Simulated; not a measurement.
# Ba2VBrO2, a composed functional: a self-consistent calculation at fixed positions

Program: an electronic-structure code (development build), plane waves with its own PAW datasets. The cell is a known structure type with other elements put in, at an estimated volume. It was generated, and needn't be a real material.

## Input

Lengths are in Å, energies in eV and positions fractional. Keys for the starting density, mixing and convergence are left out.

```yaml
crystal:
  lattice:
    - [4.32978859, 0.0, 0.0]
    - [-2.16489379, 3.74971161, 0.0]
    - [-2.16489379, 1.24990387, 9.91741062]
  atoms:
    - { symbol: Ba, position: [0.7475, 0.2525, 0.2425], spin: 0.0 }
    - { symbol: Ba, position: [0.2525, 0.7475, 0.7575], spin: 0.0 }
    - { symbol: V, position: [0.5, 0.5, 0.5], spin: 2.0 }
    - { symbol: Br, position: [0.0, 0.0, 0.0], spin: 0.0 }
    - { symbol: O, position: [0.439, 0.561, 0.317], spin: 0.0 }
    - { symbol: O, position: [0.561, 0.439, 0.683], spin: 0.0 }
kpoints:
  mp_grid: { grid: [3, 3, 1], shift: [0, 0, 0] }
magnetization:
  spin_polarized: true
scf:
  occupations: { method: gaussian, width: 0.1788 }
hamiltonian:
  pseudopotentials: { kind: paw }
  xc:
    exchange: pbe
    correlation: pbe
    exx: { coeff: 0.111, omega: 0.186 }
basis:
  ecutwfc: 420
```

## Result

The hybrid ran on the mesh above. Its free energy and density were then corrected to a 5×5×2 mesh, by adding the change that a PBE run showed between the two meshes.

- Free energy: -18741.6236 eV per cell, -3123.6039 eV per atom (its zero depends on the PAW datasets)
- Valence electrons: 52
- k-points at the start of the run: 4
- Spin: collinear
- Total spin moment of the cell: about 1.7 μB

Electrons near each atom are the smooth valence density's integral over a sphere (radii in Å: Ba 1.40, V 1.40, Br 1.40, O 0.95). The spheres may overlap, only waves up to 11 Å⁻¹ are summed, and the values aren't ionic charges. The spin moments are the program's own, from other spheres that don't overlap.

| Atom | Electrons | Spin moment, μB |
|---|---|---|
| Ba 1 | 7.38 | 0.00 |
| Ba 2 | 7.38 | 0.00 |
| V 3 | 12.66 | 1.38 |
| Br 4 | 6.12 | 0.00 |
| O 5 | 5.71 | -0.06 |
| O 6 | 5.71 | -0.06 |

Long-wave Fourier components of the smooth valence density, as its integral over the cell times exp(-iG·r), in electrons:

| h k l | d, Å | Re | Im |
|---|---|---|---|
| 0 0 1 | 9.917 | -9.96 | 0.00 |
| 0 0 2 | 4.959 | -4.04 | 0.00 |
| 0 1 0 | 3.720 | -15.0 | 0.00 |
| 1 -1 -1 | 3.720 | -15.0 | 0.00 |
| 1 0 0 | 3.720 | -15.0 | 0.00 |
| 0 1 1 | 3.636 | 11.1 | 0.00 |
| 1 -1 0 | 3.636 | 11.1 | 0.00 |
| 1 0 -1 | 3.636 | 11.1 | 0.00 |
| 0 1 -1 | 3.348 | 20.9 | 0.00 |
| 1 -1 -2 | 3.348 | 20.9 | 0.00 |
| 1 0 1 | 3.348 | 20.9 | 0.00 |
| 0 0 3 | 3.306 | 2.43 | 0.00 |
| 0 1 2 | 3.172 | -2.68 | 0.00 |
| 1 -1 1 | 3.172 | -2.68 | 0.00 |

This state isn't known to be the ground state.
